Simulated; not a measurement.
# Si2Hf2S2, RPBE: a self-consistent calculation at fixed positions

Program: an electronic-structure code (development build), plane waves with its own PAW datasets. The cell is a known structure type with other elements put in, then strained and with its atoms displaced. It was generated, and needn't be a real material.

## Input

Lengths are in Å, energies in eV and positions fractional. Keys for the starting density, mixing and convergence are left out.

```yaml
crystal:
  lattice:
    - [3.571079, -0.069413, 0.036572]
    - [-0.069413, 3.626576, -0.050065]
    - [0.080438, -0.110115, 8.061086]
  atoms:
    - { symbol: Si, position: [0.983264, 0.983566, 0.99882] }
    - { symbol: Si, position: [0.512492, 0.508752, 0.990196] }
    - { symbol: Hf, position: [0.984078, 0.501917, 0.277798] }
    - { symbol: Hf, position: [0.495122, 0.978333, 0.725126] }
    - { symbol: S, position: [0.006128, 0.499439, 0.623075] }
    - { symbol: S, position: [0.483958, 0.971673, 0.388403] }
kpoints:
  mp_grid: { grid: [5, 5, 3], shift: [0.0, 0.0, 0.0] }
magnetization:
  spin_polarized: false
scf:
  occupations: { method: gaussian, width: 0.2296 }
  lower_state_search: "off"
hamiltonian:
  pseudopotentials: { kind: paw }
  xc: rpbe
basis:
  ecutwfc: 420
```

## Result

- Free energy: -34562.5317 eV per cell, -5760.4219 eV per atom (its zero depends on the PAW datasets)
- Energy extrapolated to zero smearing: -34562.5038 eV per cell
- Valence electrons: 72
- k-points at the start of the run: 38
- Spin: not polarised

Electrons near each atom are the smooth valence density's integral over a sphere (radii in Å: Si 1.40, Hf 1.40, S 1.32). The spheres may overlap, only waves up to 11 Å⁻¹ are summed, and the values aren't ionic charges.

| Atom | Electrons |
|---|---|
| Si 1 | 3.55 |
| Si 2 | 3.55 |
| Hf 3 | 23.90 |
| Hf 4 | 23.99 |
| S 5 | 5.50 |
| S 6 | 5.50 |

Long-wave Fourier components of the smooth valence density, as the integral over the cell of the density times exp(-iG·r), in electrons:

| h k l | d, Å | Re | Im |
|---|---|---|---|
| 0 0 1 | 8.058 | -9.12 | 0.60 |
| 0 0 2 | 4.029 | -33.7 | 0.93 |
| 0 1 0 | 3.624 | -0.21 | 3.77 |
| 1 0 0 | 3.569 | -0.10 | 1.17 |
| 0 1 -1 | 3.338 | 2.16 | -32.8 |
| 1 0 1 | 3.287 | 2.06 | -31.8 |
| 0 1 1 | 3.272 | -1.64 | 31.2 |
| 1 0 -1 | 3.240 | -2.42 | 32.2 |
| 0 1 -2 | 2.731 | 0.06 | 4.05 |
| 1 0 2 | 2.697 | -0.60 | 5.07 |
| 0 0 3 | 2.686 | 19.0 | -0.55 |
| 0 1 2 | 2.659 | 0.43 | -8.24 |
| 1 0 -2 | 2.646 | 0.56 | -6.96 |
| 1 -1 0 | 2.592 | -33.7 | 0.12 |

This state isn't known to be the ground state.
